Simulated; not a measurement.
# NH3, a composed functional: a self-consistent calculation at fixed positions

Program: an electronic-structure code (development build), plane waves with its own PAW datasets. The system is an isolated atom, molecule or cluster in a periodic box.

## Input

Lengths are in Å, energies in eV and positions fractional. Keys for the starting density, mixing and convergence are left out.

```yaml
crystal:
  lattice:
    - [9.111962, 0.0, 0.0]
    - [0.0, 8.718404, 0.0]
    - [0.0, 0.0, 8.518135]
  atoms:
    - { symbol: "N", position: [0.507110117, 0.453155226, 0.509199421] }
    - { symbol: H, position: [0.586340171, 0.432332878, 0.444844105] }
    - { symbol: H, position: [0.413659829, 0.456155352, 0.442497412] }
    - { symbol: H, position: [0.523256736, 0.567667122, 0.557502588] }
kpoints:
  mp_grid: { grid: [1, 1, 1], shift: [0.0, 0.0, 0.0] }
magnetization:
  spin_polarized: false
scf:
  occupations: { method: fermi_dirac }
  lower_state_search: "off"
hamiltonian:
  pseudopotentials: { kind: paw }
  xc: { exchange: pbe, correlation: lda }
basis:
  ecutwfc: 420
```

## Result

- Free energy: -440.7731 eV per cell, -110.1933 eV per atom (its zero depends on the PAW datasets)
- Energy extrapolated to zero smearing: -440.7731 eV per cell
- Valence electrons: 8
- k-points at the start of the run: 1
- Spin: not polarised

Electrons near each atom are the smooth valence density's integral over a sphere (radii in Å: N 1.02, H 0.66). The spheres may overlap, only waves up to 11 Å⁻¹ are summed, and the values aren't ionic charges.

| Atom | Electrons |
|---|---|
| N 1 | 5.46 |
| H 2 | 1.16 |
| H 3 | 0.95 |
| H 4 | 0.84 |

Long-wave Fourier components of the smooth valence density, as its integral over the cell times exp(-iG·r), in electrons:

| h k l | d, Å | Re | Im |
|---|---|---|---|
| 1 0 0 | 9.112 | -7.40 | 0.34 |
| 0 1 0 | 8.718 | -7.16 | -1.76 |
| 0 0 1 | 8.518 | -7.37 | 0.09 |
| 1 1 0 | 6.299 | 6.70 | 1.32 |
| 1 -1 0 | 6.299 | 6.57 | -1.90 |
| 1 0 1 | 6.223 | 6.79 | -0.46 |
| 1 0 -1 | 6.223 | 6.89 | -0.17 |
| 0 1 1 | 6.093 | 6.51 | 1.58 |
| 0 1 -1 | 6.093 | 6.72 | 1.70 |
| 1 1 1 | 5.065 | -6.07 | -1.15 |
| 1 1 -1 | 5.065 | -6.33 | -1.32 |
| 1 -1 1 | 5.065 | -6.12 | 1.90 |
| 1 -1 -1 | 5.065 | -6.04 | 1.64 |
| 2 0 0 | 4.556 | 5.89 | -0.59 |

This state isn't known to be the ground state.
